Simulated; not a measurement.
# SnS4Cu2Ni, r2SCAN: a self-consistent calculation at fixed positions

Program: an electronic-structure code (development build), plane waves with its own PAW datasets. The cell is a known structure type with other elements put in, at an estimated volume. It was generated, and needn't be a real material.

## Input

Lengths are in Å, energies in eV and positions fractional. Keys for the starting density, mixing and convergence are left out.

```yaml
crystal:
  lattice:
    - [0.0, 5.429579, 0.0]
    - [5.429579, 0.0, 0.0]
    - [2.71479, 2.71479, -5.411157]
  atoms:
    - { symbol: Sn, position: [0.5, 0.5, 0.0] }
    - { symbol: S, position: [0.6301, 0.6301, 0.2572] }
    - { symbol: S, position: [0.3699, 0.8873, 0.7428] }
    - { symbol: S, position: [0.1127, 0.1127, 0.2572] }
    - { symbol: S, position: [0.8873, 0.3699, 0.7428] }
    - { symbol: Cu, position: [0.75, 0.25, 0.5] }
    - { symbol: Cu, position: [0.25, 0.75, 0.5] }
    - { symbol: Ni, position: [0.0, 0.0, 0.0] }
kpoints:
  mp_grid: { grid: [4, 4, 4], shift: [0.0, 0.0, 0.5] }
magnetization:
  spin_polarized: false
scf:
  occupations: { method: fermi_dirac }
  lower_state_search: "off"
hamiltonian:
  pseudopotentials: { kind: paw }
  xc: r2scan
basis:
  ecutwfc: 500
```

## Result

- Free energy: -28772.6578 eV per cell, -3596.5822 eV per atom (its zero depends on the PAW datasets)
- Energy extrapolated to zero smearing: -28772.5447 eV per cell
- Valence electrons: 94
- k-points at the start of the run: 11
- Spin: not polarised

Electrons near each atom are the smooth valence density's integral over a sphere (radii in Å: Sn 1.40, S 1.32, Cu 1.40, Ni 1.38). The spheres may overlap, only waves up to 11 Å⁻¹ are summed, and the values aren't ionic charges.

| Atom | Electrons |
|---|---|
| Sn 1 | 12.34 |
| S 2 | 5.44 |
| S 3 | 5.44 |
| S 4 | 5.44 |
| S 5 | 5.44 |
| Cu 6 | 18.67 |
| Cu 7 | 18.67 |
| Ni 8 | 17.58 |

Long-wave Fourier components of the smooth valence density, as its integral over the cell times exp(-iG·r), in electrons:

| h k l | d, Å | Re | Im |
|---|---|---|---|
| 0 0 1 | 5.411 | -7.76 | 0.00 |
| 0 1 0 | 4.853 | 5.76 | 0.00 |
| 0 1 1 | 4.853 | 5.76 | 0.00 |
| 1 0 0 | 4.853 | 5.76 | 0.00 |
| 1 0 1 | 4.853 | 5.76 | 0.00 |
| 1 -1 0 | 3.839 | -7.36 | 0.00 |
| 1 1 1 | 3.839 | -7.36 | 0.00 |
| 1 1 0 | 3.131 | 51.9 | -11.2 |
| 1 1 2 | 3.131 | 51.9 | 11.2 |
| 1 -1 1 | 3.131 | 51.9 | -11.2 |
| 1 -1 -1 | 3.131 | 51.9 | 11.2 |
| 0 1 2 | 3.005 | 5.14 | 0.00 |
| 0 1 -1 | 3.005 | 5.14 | 0.00 |
| 1 0 2 | 3.005 | 5.14 | 0.00 |

This state isn't known to be the ground state.
